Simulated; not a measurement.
# BeBr, PBE: a self-consistent calculation at fixed positions

Program: an electronic-structure code (development build), plane waves with its own PAW datasets. The cell is a known structure type with other elements put in, at an estimated volume. It was generated, and needn't be a real material.

## Input

Lengths are in Å, energies in eV and positions fractional. Keys for the starting density, mixing and convergence are left out.

```yaml
crystal:
  lattice:
    - [3.488424, 0.0, 0.0]
    - [0.0, 3.488424, 0.0]
    - [0.0, 0.0, 3.488424]
  atoms:
    - { symbol: Be, position: [0.0, 0.0, 0.0] }
    - { symbol: Br, position: [0.5, 0.5, 0.5] }
kpoints:
  mp_grid: { grid: [5, 5, 5], shift: [0.0, 0.0, 0.0] }
magnetization:
  spin_polarized: false
scf:
  occupations: { method: fermi_dirac }
  lower_state_search: "off"
hamiltonian:
  pseudopotentials: { kind: paw }
  xc: pbe
basis:
  ecutwfc: 420
```

## Result

- Free energy: -2874.2721 eV per cell, -1437.1360 eV per atom (its zero depends on the PAW datasets)
- Energy extrapolated to zero smearing: -2874.2556 eV per cell
- Valence electrons: 9
- k-points at the start of the run: 10
- Spin: not polarised

Electrons near each atom are the smooth valence density's integral over a sphere (radii in Å: Be 1.31, Br 1.40). The spheres may overlap, only waves up to 11 Å⁻¹ are summed, and the values aren't ionic charges.

| Atom | Electrons |
|---|---|
| Be 1 | 1.03 |
| Br 2 | 5.97 |

Long-wave Fourier components of the smooth valence density, as its integral over the cell times exp(-iG·r), in electrons:

| h k l | d, Å | Re | Im |
|---|---|---|---|
| 0 0 1 | 3.488 | -3.03 | 0.00 |
| 0 1 0 | 3.488 | -3.03 | 0.00 |
| 1 0 0 | 3.488 | -3.03 | 0.00 |
| 0 1 1 | 2.467 | 1.89 | 0.00 |
| 0 1 -1 | 2.467 | 1.89 | 0.00 |
| 1 0 1 | 2.467 | 1.89 | 0.00 |
| 1 0 -1 | 2.467 | 1.89 | 0.00 |
| 1 1 0 | 2.467 | 1.89 | 0.00 |
| 1 -1 0 | 2.467 | 1.89 | 0.00 |
| 1 1 1 | 2.014 | -0.79 | 0.00 |
| 1 1 -1 | 2.014 | -0.79 | 0.00 |
| 1 -1 1 | 2.014 | -0.79 | 0.00 |
| 1 -1 -1 | 2.014 | -0.79 | 0.00 |
| 0 0 2 | 1.744 | 0.17 | 0.00 |

This state isn't known to be the ground state.
